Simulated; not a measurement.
# KLaF2, PBE: a self-consistent calculation at fixed positions

Program: an electronic-structure code (development build), plane waves with its own PAW datasets. The cell is a known structure type with other elements put in, then strained and with its atoms displaced. It was generated, and needn't be a real material.

## Input

Lengths are in Å, energies in eV and positions fractional. Keys for the starting density, mixing and convergence are left out.

```yaml
crystal:
  lattice:
    - [3.70899, -0.015307, -0.012531]
    - [-1.867751, 3.22262, 0.020749]
    - [-1.880036, 1.107499, 6.248981]
  atoms:
    - { symbol: K, position: [0.017473, 0.004798, 0.998508] }
    - { symbol: La, position: [0.520781, 0.500435, 0.50272] }
    - { symbol: F, position: [0.234209, 0.74712, 0.719269] }
    - { symbol: F, position: [0.743788, 0.266864, 0.272386] }
kpoints:
  mp_grid: { grid: [6, 6, 3], shift: [0.0, 0.5, 0.0] }
magnetization:
  spin_polarized: false
scf:
  occupations: { method: fermi_dirac }
  lower_state_search: "off"
hamiltonian:
  pseudopotentials: { kind: paw }
  xc: pbe
basis:
  ecutwfc: 420
```

## Result

- Free energy: -9408.2494 eV per cell, -2352.0624 eV per atom (its zero depends on the PAW datasets)
- Energy extrapolated to zero smearing: -9408.2115 eV per cell
- Valence electrons: 34
- k-points at the start of the run: 54
- Spin: not polarised

Electrons near each atom are the smooth valence density's integral over a sphere (radii in Å: K 1.40, La 1.40, F 0.96). The spheres may overlap, only waves up to 11 Å⁻¹ are summed, and the values aren't ionic charges.

| Atom | Electrons |
|---|---|
| K 1 | 7.91 |
| La 2 | 8.37 |
| F 3 | 6.71 |
| F 4 | 6.70 |

Long-wave Fourier components of the smooth valence density, as its integral over the cell times exp(-iG·r), in electrons:

| h k l | d, Å | Re | Im |
|---|---|---|---|
| 0 0 1 | 6.238 | -3.15 | 0.15 |
| 1 -1 -1 | 3.183 | 3.16 | 0.18 |
| 0 1 0 | 3.164 | 0.26 | -0.14 |
| 1 0 0 | 3.155 | 1.31 | 0.02 |
| 0 0 2 | 3.119 | -0.99 | -0.62 |
| 0 1 1 | 3.049 | -1.50 | 0.01 |
| 1 -1 0 | 3.039 | -1.74 | -2.17 |
| 1 0 -1 | 3.030 | -1.77 | -1.55 |
| 1 -1 -2 | 2.668 | 17.2 | -0.15 |
| 1 0 1 | 2.640 | 17.4 | 0.05 |
| 0 1 -1 | 2.639 | 17.6 | -0.84 |
| 0 1 2 | 2.450 | 4.97 | 0.08 |
| 1 0 -2 | 2.434 | 4.09 | -0.20 |
| 1 -1 1 | 2.430 | 2.52 | 0.27 |

This state isn't known to be the ground state.
